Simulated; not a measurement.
# Ge2O8Cd2Li4, a composed functional: a self-consistent calculation at fixed positions

Program: an electronic-structure code (development build), plane waves with its own PAW datasets. The cell is strained, with displaced atoms. It was generated, and needn't be a real material.

## Input

Lengths are in Å, energies in eV and positions fractional. Keys for the starting density, mixing and convergence are left out.

```yaml
crystal:
  lattice:
    - [6.852834, 0.000492, -0.000358]
    - [0.000406, 5.64606, -0.000764]
    - [-0.000277, -0.000716, 5.293872]
  atoms:
    - { symbol: Ge, position: [0.486901, 0.174074, 0.004258] }
    - { symbol: Ge, position: [0.029635, 0.791288, 0.511837] }
    - { symbol: O, position: [0.500611, 0.177614, 0.358588] }
    - { symbol: O, position: [0.993074, 0.79134, 0.884484] }
    - { symbol: O, position: [0.266983, 0.354363, 0.889769] }
    - { symbol: O, position: [0.222643, 0.631355, 0.368561] }
    - { symbol: O, position: [0.715736, 0.354056, 0.853199] }
    - { symbol: O, position: [0.75762, 0.671019, 0.420701] }
    - { symbol: Cd, position: [0.020341, 0.195805, 0.992856] }
    - { symbol: Cd, position: [0.532432, 0.849322, 0.493997] }
    - { symbol: Li, position: [0.282652, 0.342258, 0.54674] }
    - { symbol: Li, position: [0.214853, 0.637782, 0.025158] }
    - { symbol: Li, position: [0.742675, 0.344332, 0.4804] }
    - { symbol: Li, position: [0.762187, 0.636281, 0.015603] }
    - { symbol: O, position: [0.040823, 0.141093, 0.402927] }
    - { symbol: O, position: [0.48494, 0.84866, 0.926594] }
kpoints:
  mp_grid: { grid: [3, 3, 4], shift: [0.5, 0.0, 0.5] }
magnetization:
  spin_polarized: false
scf:
  occupations: { method: fermi_dirac }
  lower_state_search: "off"
hamiltonian:
  pseudopotentials: { kind: paw }
  xc: { exchange: r2scan, correlation: pbe }
basis:
  ecutwfc: 500
```

## Result

- Free energy: -30515.0368 eV per cell, -1907.1898 eV per atom (its zero depends on the PAW datasets)
- Energy extrapolated to zero smearing: -30515.0368 eV per cell
- Valence electrons: 128
- k-points at the start of the run: 18
- Spin: not polarised

Electrons near each atom are the smooth valence density's integral over a sphere (radii in Å: Ge 1.40, O 0.95, Cd 1.40, Li 1.40). The spheres may overlap, only waves up to 11 Å⁻¹ are summed, and the values aren't ionic charges.

| Atom | Electrons |
|---|---|
| Ge 1 | 13.49 |
| Ge 2 | 13.37 |
| O 3 | 5.76 |
| O 4 | 5.64 |
| O 5 | 5.79 |
| O 6 | 5.74 |
| O 7 | 5.63 |
| O 8 | 5.76 |
| Cd 9 | 18.80 |
| Cd 10 | 19.09 |
| Li 11 | 3.72 |
| Li 12 | 4.17 |
| Li 13 | 3.42 |
| Li 14 | 3.47 |
| O 15 | 5.59 |
| O 16 | 5.63 |

Long-wave Fourier components of the smooth valence density, as the integral over the cell of the density times exp(-iG·r), in electrons:

| h k l | d, Å | Re | Im |
|---|---|---|---|
| 1 0 0 | 6.853 | -0.56 | -3.63 |
| 0 1 0 | 5.646 | 16.1 | -0.91 |
| 0 0 1 | 5.294 | 0.17 | 0.40 |
| 1 1 0 | 4.358 | -11.9 | -2.46 |
| 1 -1 0 | 4.357 | -1.60 | 2.83 |
| 1 0 -1 | 4.190 | 8.96 | -7.90 |
| 1 0 1 | 4.189 | 5.49 | -2.93 |
| 0 1 -1 | 3.862 | -2.92 | -36.4 |
| 0 1 1 | 3.861 | -1.80 | -40.6 |
| 2 0 0 | 3.426 | 39.1 | -14.7 |
| 1 1 -1 | 3.365 | 3.06 | -5.21 |
| 1 -1 1 | 3.365 | 5.79 | 2.46 |
| 1 1 1 | 3.364 | 3.73 | -1.85 |
| 1 -1 -1 | 3.364 | 2.15 | -0.95 |

This state isn't known to be the ground state.
